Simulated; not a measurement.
# Ge4Pd4, r2SCAN: a self-consistent calculation at fixed positions

Program: an electronic-structure code (development build), plane waves with its own PAW datasets. The cell matches entry 1541126 of the Crystallography Open Database, at 0.976 times its volume per atom.

## Input

Lengths are in Å, energies in eV and positions fractional. Keys for the starting density, mixing and convergence are left out.

```yaml
crystal:
  lattice:
    - [5.734347, 0.0, 0.0]
    - [0.0, 3.452311, 0.0]
    - [0.0, 0.0, 6.207416]
  atoms:
    - { symbol: Ge, position: [0.19, 0.25, 0.575] }
    - { symbol: Ge, position: [0.31, 0.75, 0.075] }
    - { symbol: Ge, position: [0.69, 0.25, 0.925] }
    - { symbol: Ge, position: [0.81, 0.75, 0.425] }
    - { symbol: Pd, position: [0.005, 0.25, 0.188] }
    - { symbol: Pd, position: [0.495, 0.75, 0.688] }
    - { symbol: Pd, position: [0.505, 0.25, 0.312] }
    - { symbol: Pd, position: [0.995, 0.75, 0.812] }
kpoints:
  mp_grid: { grid: [3, 5, 3], shift: [0.0, 0.0, 0.0] }
magnetization:
  spin_polarized: false
scf:
  occupations: { method: fermi_dirac }
  lower_state_search: "off"
hamiltonian:
  pseudopotentials: { kind: paw }
  xc: r2scan
basis:
  ecutwfc: 500
```

## Result

- Free energy: -45157.8569 eV per cell, -5644.7321 eV per atom (its zero depends on the PAW datasets)
- Energy extrapolated to zero smearing: -45157.8369 eV per cell
- Valence electrons: 128
- k-points at the start of the run: 12
- Spin: not polarised

Electrons near each atom are the smooth valence density's integral over a sphere (radii in Å: Ge 1.40, Pd 1.40). The spheres may overlap, only waves up to 11 Å⁻¹ are summed, and the values aren't ionic charges.

| Atom | Electrons |
|---|---|
| Ge 1 | 13.18 |
| Ge 2 | 13.18 |
| Ge 3 | 13.18 |
| Ge 4 | 13.18 |
| Pd 5 | 17.68 |
| Pd 6 | 17.68 |
| Pd 7 | 17.68 |
| Pd 8 | 17.68 |

Long-wave Fourier components of the smooth valence density, as its integral over the cell times exp(-iG·r), in electrons:

| h k l | d, Å | Re | Im |
|---|---|---|---|
| 1 0 1 | 4.212 | 6.86 | 0.00 |
| 1 0 -1 | 4.212 | 6.86 | 0.00 |
| 0 0 2 | 3.104 | -11.0 | 0.00 |
| 0 1 1 | 3.017 | -25.7 | 0.00 |
| 0 1 -1 | 3.017 | 25.7 | 0.00 |
| 2 0 0 | 2.867 | 17.5 | 0.00 |
| 1 0 2 | 2.729 | -28.3 | 0.00 |
| 1 0 -2 | 2.729 | 28.3 | 0.00 |
| 1 1 1 | 2.670 | 29.3 | 0.00 |
| 1 1 -1 | 2.670 | 29.3 | 0.00 |
| 1 -1 1 | 2.670 | -29.3 | 0.00 |
| 1 -1 -1 | 2.670 | -29.3 | 0.00 |
| 2 0 1 | 2.603 | 8.65 | 0.00 |
| 2 0 -1 | 2.603 | -8.65 | 0.00 |

This state isn't known to be the ground state.
